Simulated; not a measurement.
# Re2V2N2, r2SCAN: a self-consistent calculation at fixed positions

Program: an electronic-structure code (development build), plane waves with its own PAW datasets. The cell is a known structure type with other elements put in, at an estimated volume. It was generated, and needn't be a real material.

## Input

Lengths are in Å, energies in eV and positions fractional. Keys for the starting density, mixing and convergence are left out.

```yaml
crystal:
  lattice:
    - [2.923357, 0.0, 0.0]
    - [0.0, 2.923357, 0.0]
    - [0.0, 0.0, 7.400903]
  atoms:
    - { symbol: Re, position: [0.0, 0.5, 0.9] }
    - { symbol: Re, position: [0.5, 0.0, 0.1] }
    - { symbol: V, position: [0.0, 0.5, 0.335] }
    - { symbol: V, position: [0.5, 0.0, 0.665] }
    - { symbol: "N", position: [0.0, 0.5, 0.617] }
    - { symbol: "N", position: [0.5, 0.0, 0.383] }
kpoints:
  mp_grid: { grid: [6, 6, 3], shift: [0.5, 0.5, 0.5] }
magnetization:
  spin_polarized: false
scf:
  occupations: { method: gaussian, width: 0.0141 }
  lower_state_search: "off"
hamiltonian:
  pseudopotentials: { kind: paw }
  xc: r2scan
total_charge: -2
basis:
  ecutwfc: 500
```

## Result

- Free energy: -28325.1676 eV per cell, -4720.8613 eV per atom (its zero depends on the PAW datasets)
- Energy extrapolated to zero smearing: -28325.1665 eV per cell
- Valence electrons: 68
- k-points at the start of the run: 12
- Spin: not polarised

Electrons near each atom are the smooth valence density's integral over a sphere (radii in Å: Re 1.40, V 1.40, N 1.02). The spheres may overlap, only waves up to 11 Å⁻¹ are summed, and the values aren't ionic charges.

| Atom | Electrons |
|---|---|
| Re 1 | 14.69 |
| Re 2 | 14.69 |
| V 3 | 13.27 |
| V 4 | 13.27 |
| N 5 | 5.23 |
| N 6 | 5.23 |

Long-wave Fourier components of the smooth valence density, as its integral over the cell times exp(-iG·r), in electrons:

| h k l | d, Å | Re | Im |
|---|---|---|---|
| 0 0 1 | 7.401 | 2.75 | 0.00 |
| 0 0 2 | 3.700 | -2.22 | 0.00 |
| 0 1 1 | 2.719 | 0.00 | 0.58 |
| 0 1 -1 | 2.719 | 0.00 | -0.58 |
| 1 0 1 | 2.719 | 0.00 | -0.58 |
| 1 0 -1 | 2.719 | 0.00 | 0.58 |
| 0 0 3 | 2.467 | 13.5 | 0.00 |
| 0 1 2 | 2.294 | 0.00 | -17.6 |
| 0 1 -2 | 2.294 | 0.00 | 17.6 |
| 1 0 2 | 2.294 | 0.00 | 17.6 |
| 1 0 -2 | 2.294 | 0.00 | -17.6 |
| 1 1 0 | 2.067 | -26.1 | 0.00 |
| 1 -1 0 | 2.067 | -26.1 | 0.00 |
| 1 1 1 | 1.991 | 1.67 | 0.00 |

This state isn't known to be the ground state.
